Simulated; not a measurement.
# LaSr3Dy2P4, r2SCAN +U: a self-consistent calculation at fixed positions

Program: an electronic-structure code (development build), plane waves with its own PAW datasets. The cell is a crystal's, with a point defect. It was generated, and needn't be a real material.

## Input

Lengths are in Å, energies in eV and positions fractional. Keys for the starting density, mixing and convergence are left out.

```yaml
crystal:
  lattice:
    - [4.374001, 0.047011, 0.006187]
    - [2.096927, -8.422178, -0.005587]
    - [-0.010389, -0.007607, -7.361369]
  atoms:
    - { symbol: La, position: [0.324909, 0.401528, 0.43185] }
    - { symbol: Sr, position: [0.691955, 0.585925, 0.926944] }
    - { symbol: Sr, position: [0.44702, 0.071719, 0.778494] }
    - { symbol: Sr, position: [0.537493, 0.938555, 0.256639] }
    - { symbol: Dy, position: [0.113106, 0.786736, 0.58663] }
    - { symbol: Dy, position: [0.870511, 0.18145, 0.083373] }
    - { symbol: P, position: [0.031012, 0.886511, 0.975189] }
    - { symbol: P, position: [0.933936, 0.138246, 0.479176] }
    - { symbol: P, position: [0.316975, 0.34978, 0.987293] }
    - { symbol: P, position: [0.679098, 0.638903, 0.521992] }
kpoints:
  mp_grid: { grid: [4, 2, 3], shift: [0.0, 0.5, 0.5] }
magnetization:
  spin_polarized: false
scf:
  occupations: { method: fermi_dirac }
  lower_state_search: standard
hamiltonian:
  pseudopotentials: { kind: paw }
  xc: r2scan
  hubbard:
    projectors: all-electron-ortho-atomic
    sites: [{ species: La, l: d, u_eff: 1.03 }]
basis:
  ecutwfc: 500
```

## Result

- Free energy: -41203.8578 eV per cell, -4120.3858 eV per atom (its zero depends on the PAW datasets)
- Energy extrapolated to zero smearing: -41203.4579 eV per cell
- Valence electrons: 101
- k-points at the start of the run: 12
- Spin: not polarised

Electrons near each atom are the smooth valence density's integral over a sphere (radii in Å: La 1.40, Sr 1.40, Dy 1.40, P 1.39). The spheres may overlap, only waves up to 11 Å⁻¹ are summed, and the values aren't ionic charges.

| Atom | Electrons |
|---|---|
| La 1 | 8.13 |
| Sr 2 | 8.05 |
| Sr 3 | 8.17 |
| Sr 4 | 8.13 |
| Dy 5 | 18.05 |
| Dy 6 | 18.10 |
| P 7 | 4.62 |
| P 8 | 4.50 |
| P 9 | 4.65 |
| P 10 | 4.74 |

Eigenvalues of the Hubbard occupation matrices (for one spin):

- La 1 5d: 0.15 0.16 0.21 0.24 0.26

Long-wave Fourier components of the smooth valence density, as its integral over the cell times exp(-iG·r), in electrons:

| h k l | d, Å | Re | Im |
|---|---|---|---|
| 0 1 0 | 8.444 | 13.7 | -0.99 |
| 0 0 1 | 7.361 | 0.80 | 1.28 |
| 0 1 1 | 5.554 | -10.5 | -23.8 |
| 0 1 -1 | 5.543 | 19.2 | -18.8 |
| 1 0 0 | 4.256 | 8.25 | 1.61 |
| 0 2 0 | 4.222 | -11.8 | -5.32 |
| 1 1 0 | 4.212 | 15.0 | 3.87 |
| 1 0 -1 | 3.689 | -9.83 | 18.4 |
| 0 0 2 | 3.681 | 20.4 | -12.9 |
| 1 0 1 | 3.679 | 8.09 | 20.1 |
| 0 2 1 | 3.666 | 8.00 | -16.4 |
| 0 2 -1 | 3.659 | 1.38 | -12.2 |
| 1 1 -1 | 3.659 | 4.25 | -12.4 |
| 1 1 1 | 3.652 | -3.06 | -14.6 |

This state isn't known to be the ground state.
